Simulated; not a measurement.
# Sn2Cd2S8Li4, PBE: a self-consistent calculation at fixed positions

Program: an electronic-structure code (development build), plane waves with its own PAW datasets. The cell is strained, with displaced atoms. It was generated, and needn't be a real material.

## Input

Lengths are in Å, energies in eV and positions fractional. Keys for the starting density, mixing and convergence are left out.

```yaml
crystal:
  lattice:
    - [8.074266, 0.039469, -0.054518]
    - [0.034572, 7.139998, -0.026676]
    - [-0.044465, -0.024839, 6.750828]
  atoms:
    - { symbol: Sn, position: [0.502684, 0.167956, 0.813374] }
    - { symbol: Sn, position: [0.001485, 0.827233, 0.309589] }
    - { symbol: Cd, position: [0.496568, 0.850145, 0.308421] }
    - { symbol: Cd, position: [0.001742, 0.155871, 0.797855] }
    - { symbol: S, position: [0.498884, 0.189134, 0.171371] }
    - { symbol: S, position: [0.996082, 0.819642, 0.679068] }
    - { symbol: S, position: [0.497531, 0.851349, 0.694942] }
    - { symbol: S, position: [0.002222, 0.156748, 0.200854] }
    - { symbol: S, position: [0.258252, 0.343421, 0.681963] }
    - { symbol: S, position: [0.238964, 0.655083, 0.180206] }
    - { symbol: S, position: [0.746984, 0.343205, 0.680175] }
    - { symbol: S, position: [0.760627, 0.663676, 0.188051] }
    - { symbol: Li, position: [0.241761, 0.332875, 0.302088] }
    - { symbol: Li, position: [0.254298, 0.667743, 0.797109] }
    - { symbol: Li, position: [0.755172, 0.33459, 0.306651] }
    - { symbol: Li, position: [0.748527, 0.66779, 0.807902] }
kpoints:
  mp_grid: { grid: [3, 3, 3], shift: [0.0, 0.5, 0.5] }
magnetization:
  spin_polarized: false
scf:
  occupations: { method: fermi_dirac }
  lower_state_search: "off"
hamiltonian:
  pseudopotentials: { kind: paw }
  xc: pbe
basis:
  ecutwfc: 420
```

## Result

- Free energy: -36606.3521 eV per cell, -2287.8970 eV per atom (its zero depends on the PAW datasets)
- Energy extrapolated to zero smearing: -36606.3520 eV per cell
- Valence electrons: 128
- k-points at the start of the run: 14
- Spin: not polarised

Electrons near each atom are the smooth valence density's integral over a sphere (radii in Å: Sn 1.40, Cd 1.40, S 1.32, Li 1.40). The spheres may overlap, only waves up to 11 Å⁻¹ are summed, and the values aren't ionic charges.

| Atom | Electrons |
|---|---|
| Sn 1 | 12.28 |
| Sn 2 | 12.28 |
| Cd 3 | 18.64 |
| Cd 4 | 18.67 |
| S 5 | 5.34 |
| S 6 | 5.33 |
| S 7 | 5.35 |
| S 8 | 5.30 |
| S 9 | 5.30 |
| S 10 | 5.31 |
| S 11 | 5.30 |
| S 12 | 5.33 |
| Li 13 | 2.78 |
| Li 14 | 2.74 |
| Li 15 | 2.74 |
| Li 16 | 2.73 |

Long-wave Fourier components of the smooth valence density, as the integral over the cell of the density times exp(-iG·r), in electrons:

| h k l | d, Å | Re | Im |
|---|---|---|---|
| 1 0 0 | 8.073 | 0.53 | -0.57 |
| 0 1 0 | 7.140 | 26.4 | -0.40 |
| 0 0 1 | 6.750 | -1.08 | 0.28 |
| 1 1 0 | 5.374 | -0.87 | -7.13 |
| 1 -1 0 | 5.323 | -1.11 | 6.88 |
| 1 0 -1 | 5.213 | 2.33 | -10.1 |
| 1 0 1 | 5.145 | 1.51 | 9.97 |
| 0 1 -1 | 4.923 | -36.1 | -13.8 |
| 0 1 1 | 4.887 | 34.9 | -13.2 |
| 1 1 -1 | 4.234 | 1.36 | -5.78 |
| 1 -1 -1 | 4.186 | 3.35 | -8.39 |
| 1 1 1 | 4.175 | 2.57 | 8.70 |
| 1 -1 1 | 4.173 | 1.44 | 6.36 |
| 2 0 0 | 4.037 | 42.4 | 0.30 |

This state isn't known to be the ground state.
